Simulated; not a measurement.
# BiK2RbF6, a composed functional: a self-consistent calculation at fixed positions

Program: an electronic-structure code (development build), plane waves with its own PAW datasets. The cell is a known structure type with other elements put in, then strained and with its atoms displaced. It was generated, and needn't be a real material.

## Input

Lengths are in Å, energies in eV and positions fractional. Keys for the starting density, mixing and convergence are left out.

```yaml
crystal:
  lattice:
    - [0.00122, 4.65025, 4.660202]
    - [4.606633, -0.005931, 4.667353]
    - [4.591814, 4.642582, 0.008888]
  atoms:
    - { symbol: Bi, position: [0.997772, 0.010722, 0.005088] }
    - { symbol: K, position: [0.245578, 0.297185, 0.271199] }
    - { symbol: K, position: [0.744989, 0.776163, 0.730434] }
    - { symbol: Rb, position: [0.474689, 0.496567, 0.509474] }
    - { symbol: F, position: [0.806062, 0.248346, 0.215892] }
    - { symbol: F, position: [0.247773, 0.741435, 0.24595] }
    - { symbol: F, position: [0.208407, 0.773923, 0.763375] }
    - { symbol: F, position: [0.771741, 0.219323, 0.774642] }
    - { symbol: F, position: [0.223971, 0.248992, 0.770504] }
    - { symbol: F, position: [0.76765, 0.768854, 0.214719] }
kpoints:
  mp_grid: { grid: [2, 2, 2], shift: [0, 0, 0] }
magnetization:
  spin_polarized: false
scf:
  occupations: { method: fermi_dirac }
hamiltonian:
  pseudopotentials: { kind: paw }
  xc:
    exchange: pbe
    correlation: pbe
    exx: { coeff: 0.458, omega: 0.335 }
basis:
  ecutwfc: 420
```

## Result

The hybrid ran on the mesh above. Its free energy and density were then corrected to a 4×4×4 mesh, by adding the change that a PBE run showed between the two meshes.

- Free energy: -23608.9732 eV per cell, -2360.8973 eV per atom (its zero depends on the PAW datasets)
- Valence electrons: 84
- k-points at the start of the run: 8
- Spin: not polarised

Electrons near each atom are the smooth valence density's integral over a sphere (radii in Å: Bi 1.40, K 1.40, Rb 1.40, F 0.96). The spheres may overlap, only waves up to 11 Å⁻¹ are summed, and the values aren't ionic charges.

| Atom | Electrons |
|---|---|
| Bi 1 | 12.81 |
| K 2 | 7.77 |
| K 3 | 7.76 |
| Rb 4 | 7.67 |
| F 5 | 6.81 |
| F 6 | 6.79 |
| F 7 | 6.78 |
| F 8 | 6.78 |
| F 9 | 6.80 |
| F 10 | 6.77 |

Long-wave Fourier components of the smooth valence density, as its integral over the cell times exp(-iG·r), in electrons:

| h k l | d, Å | Re | Im |
|---|---|---|---|
| 0 1 0 | 5.364 | 6.61 | -0.61 |
| 1 1 1 | 5.354 | 7.97 | -2.26 |
| 1 0 0 | 5.352 | 11.7 | -1.16 |
| 0 0 1 | 5.340 | 8.46 | 0.17 |
| 1 1 0 | 4.659 | 16.9 | 2.95 |
| 1 0 1 | 4.649 | 17.0 | 2.89 |
| 0 1 1 | 4.599 | 17.6 | 2.50 |
| 2 1 1 | 3.292 | 11.3 | -2.05 |
| 0 1 -1 | 3.291 | 12.7 | -4.88 |
| 1 2 1 | 3.279 | 10.9 | -1.77 |
| 1 -1 0 | 3.274 | 13.1 | 6.88 |
| 1 0 -1 | 3.267 | 14.0 | 3.19 |
| 1 1 2 | 3.265 | 11.6 | -1.58 |
| 1 2 0 | 2.809 | 1.03 | -1.52 |

This state isn't known to be the ground state.
